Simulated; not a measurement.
# RhFe, r2SCAN0: a self-consistent calculation at fixed positions

Program: an electronic-structure code (development build), plane waves with its own PAW datasets. The cell is a known structure type with other elements put in, then strained and with its atoms displaced. It was generated, and needn't be a real material.

## Input

Lengths are in Å, energies in eV and positions fractional. Keys for the starting density, mixing and convergence are left out.

```yaml
crystal:
  lattice:
    - [2.86251, 0.005451, -0.043863]
    - [0.005451, 3.01467, 0.017029]
    - [-0.043863, 0.017029, 2.99482]
  atoms:
    - { symbol: Rh, position: [0.950447, 0.958002, 0.067199], spin: 1.0 }
    - { symbol: Fe, position: [0.463227, 0.524378, 0.500086], spin: -4.0 }
kpoints:
  mp_grid: { grid: [6, 6, 6], shift: [0, 0, 0] }
magnetization:
  spin_polarized: true
scf:
  occupations: { method: fermi_dirac, width: 0.0134 }
hamiltonian:
  pseudopotentials: { kind: paw }
  xc: r2scan0
basis:
  ecutwfc: 500
```

## Result

- Free energy: -10898.1588 eV per cell, -5449.0794 eV per atom (its zero depends on the PAW datasets)
- Energy extrapolated to zero smearing: -10898.1588 eV per cell
- Valence electrons: 33
- k-points at the start of the run: 112
- Spin: collinear
- Total spin moment of the cell: about -4.6 μB

Electrons near each atom are the smooth valence density's integral over a sphere (radii in Å: Rh 1.40, Fe 1.40). The spheres may overlap, only waves up to 11 Å⁻¹ are summed, and the values aren't ionic charges. The spin moments are the program's own, from other spheres that don't overlap.

| Atom | Electrons | Spin moment, μB |
|---|---|---|
| Rh 1 | 16.64 | -1.10 |
| Fe 2 | 15.85 | -3.64 |

Long-wave Fourier components of the smooth valence density, as the integral over the cell of the density times exp(-iG·r), in electrons:

| h k l | d, Å | Re | Im |
|---|---|---|---|
| 0 1 0 | 3.014 | -0.81 | 4.58 |
| 0 0 1 | 2.994 | -1.53 | -4.42 |
| 1 0 0 | 2.861 | -0.92 | 0.64 |
| 0 1 1 | 2.136 | 16.0 | -2.51 |
| 0 1 -1 | 2.112 | 14.2 | 3.22 |
| 1 0 -1 | 2.100 | 13.8 | 6.78 |
| 1 1 0 | 2.079 | 14.5 | 4.49 |
| 1 -1 0 | 2.071 | 15.0 | 3.56 |
| 1 0 1 | 2.038 | 15.0 | 1.18 |
| 1 -1 -1 | 1.727 | -2.05 | -0.36 |
| 1 1 -1 | 1.719 | -4.34 | 3.72 |
| 1 1 1 | 1.697 | -2.08 | 0.21 |
| 1 -1 1 | 1.680 | -1.91 | -4.37 |
| 0 2 0 | 1.507 | 8.94 | 0.10 |

This state isn't known to be the ground state.
